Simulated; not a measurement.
# F6KRb2Bi, PBE: a self-consistent calculation at fixed positions

Program: an electronic-structure code (development build), plane waves with its own PAW datasets. The cell is disordered. It was generated, and needn't be a real material.

## Input

Lengths are in Å, energies in eV and positions fractional. Keys for the starting density, mixing and convergence are left out.

```yaml
crystal:
  lattice:
    - [5.651154, -0.059642, 0.268924]
    - [-0.360315, 6.594597, -0.461734]
    - [0.396874, -0.875596, 6.404134]
  atoms:
    - { symbol: F, position: [0.143259, 0.979563, 0.592361] }
    - { symbol: F, position: [0.433221, 0.835824, 0.823358] }
    - { symbol: F, position: [0.587914, 0.297914, 0.333852] }
    - { symbol: F, position: [0.255684, 0.78292, 0.203221] }
    - { symbol: F, position: [0.514736, 0.871988, 0.349603] }
    - { symbol: F, position: [0.966887, 0.70318, 0.323918] }
    - { symbol: K, position: [0.198216, 0.50279, 0.581439] }
    - { symbol: Rb, position: [0.101791, 0.129784, 0.054375] }
    - { symbol: Rb, position: [0.649174, 0.535592, 0.997897] }
    - { symbol: Bi, position: [0.720836, 0.049918, 0.65005] }
kpoints:
  mp_grid: { grid: [3, 3, 3], shift: [0.0, 0.5, 0.0] }
magnetization:
  spin_polarized: false
scf:
  occupations: { method: fermi_dirac }
  lower_state_search: "off"
hamiltonian:
  pseudopotentials: { kind: paw }
  xc: pbe
basis:
  ecutwfc: 420
```

## Result

- Free energy: -25318.1233 eV per cell, -2531.8123 eV per atom (its zero depends on the PAW datasets)
- Energy extrapolated to zero smearing: -25318.0516 eV per cell
- Valence electrons: 84
- k-points at the start of the run: 14
- Spin: not polarised

Electrons near each atom are the smooth valence density's integral over a sphere (radii in Å: F 0.96, K 1.40, Rb 1.40, Bi 1.40). The spheres may overlap, only waves up to 11 Å⁻¹ are summed, and the values aren't ionic charges.

| Atom | Electrons |
|---|---|
| F 1 | 6.59 |
| F 2 | 6.62 |
| F 3 | 6.61 |
| F 4 | 6.55 |
| F 5 | 6.55 |
| F 6 | 6.57 |
| K 7 | 7.79 |
| Rb 8 | 7.44 |
| Rb 9 | 7.46 |
| Bi 10 | 12.50 |

Long-wave Fourier components of the smooth valence density, as its integral over the cell times exp(-iG·r), in electrons:

| h k l | d, Å | Re | Im |
|---|---|---|---|
| 0 1 0 | 6.470 | 14.6 | 10.8 |
| 0 0 1 | 6.305 | -11.1 | -2.82 |
| 1 0 0 | 5.618 | -6.56 | -2.63 |
| 0 1 -1 | 5.052 | -12.5 | -8.69 |
| 1 0 1 | 4.414 | -5.03 | -1.42 |
| 1 -1 0 | 4.344 | -11.2 | 1.86 |
| 1 1 0 | 4.147 | 9.30 | -1.45 |
| 0 1 1 | 4.120 | -0.70 | 8.54 |
| 1 0 -1 | 4.004 | 0.62 | -0.08 |
| 1 -1 1 | 3.991 | -7.40 | -2.86 |
| 1 1 -1 | 3.559 | 3.23 | -19.9 |
| 1 1 1 | 3.378 | 2.71 | -21.5 |
| 1 -1 -1 | 3.269 | 24.3 | -4.60 |
| 0 2 0 | 3.235 | 3.89 | 2.77 |

This state isn't known to be the ground state.
